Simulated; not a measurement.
# Cu4SrAs2, a composed functional: a self-consistent calculation at fixed positions

Program: an electronic-structure code (development build), plane waves with its own PAW datasets. The cell is a known structure type with other elements put in, then strained and with its atoms displaced. It was generated, and needn't be a real material.

## Input

Lengths are in Å, energies in eV and positions fractional. Keys for the starting density, mixing and convergence are left out.

```yaml
crystal:
  lattice:
    - [2.108475, 3.573164, 0.021989]
    - [-2.186338, 3.618118, 0.053684]
    - [-0.035118, -2.31291, 7.662257]
  atoms:
    - { symbol: Cu, position: [0.125775, 0.135047, 0.431577] }
    - { symbol: Cu, position: [0.880825, 0.833849, 0.57663] }
    - { symbol: Cu, position: [0.458374, 0.447527, 0.3358] }
    - { symbol: Cu, position: [0.573, 0.572298, 0.684199] }
    - { symbol: Sr, position: [0.987293, 0.005464, 0.003804] }
    - { symbol: As, position: [0.252781, 0.218519, 0.739618] }
    - { symbol: As, position: [0.752689, 0.727286, 0.260078] }
kpoints:
  mp_grid: { grid: [3, 3, 1], shift: [0, 0, 0] }
magnetization:
  spin_polarized: false
scf:
  occupations: { method: fermi_dirac }
hamiltonian:
  pseudopotentials: { kind: paw }
  xc: { exchange: pbe, correlation: pbe, exx: { coeff: 0.104 } }
basis:
  ecutwfc: 420
```

## Result

The hybrid ran on the mesh above. Its free energy and density were then corrected to a 5×5×3 mesh, by adding the change that a PBE run showed between the two meshes.

- Free energy: -39759.8386 eV per cell, -5679.9769 eV per atom (its zero depends on the PAW datasets)
- Valence electrons: 116
- k-points at the start of the run: 5
- Spin: not polarised

Electrons near each atom are the smooth valence density's integral over a sphere (radii in Å: Cu 1.40, Sr 1.40, As 1.40). The spheres may overlap, only waves up to 11 Å⁻¹ are summed, and the values aren't ionic charges.

| Atom | Electrons |
|---|---|
| Cu 1 | 18.72 |
| Cu 2 | 18.68 |
| Cu 3 | 18.74 |
| Cu 4 | 18.73 |
| Sr 5 | 8.08 |
| As 6 | 14.30 |
| As 7 | 14.28 |

Long-wave Fourier components of the smooth valence density, as its integral over the cell times exp(-iG·r), in electrons:

| h k l | d, Å | Re | Im |
|---|---|---|---|
| 0 0 1 | 7.686 | -42.3 | 1.67 |
| 0 0 2 | 3.843 | -15.9 | 0.99 |
| 0 1 0 | 3.687 | -4.43 | 3.55 |
| 1 0 0 | 3.607 | -1.11 | 2.89 |
| 1 1 -1 | 3.540 | -5.41 | 5.21 |
| 0 1 -1 | 3.516 | 2.18 | -4.44 |
| 1 0 -1 | 3.484 | -4.14 | 0.09 |
| 1 1 0 | 3.452 | 1.51 | -7.08 |
| 0 1 1 | 3.161 | 1.60 | 1.05 |
| 1 0 1 | 3.083 | 0.56 | 0.69 |
| 1 1 -2 | 3.021 | 3.15 | 0.04 |
| 1 0 -2 | 2.866 | 11.0 | 0.62 |
| 1 1 1 | 2.865 | 4.91 | -1.84 |
| 0 1 -2 | 2.862 | 4.61 | -0.44 |

This state isn't known to be the ground state.
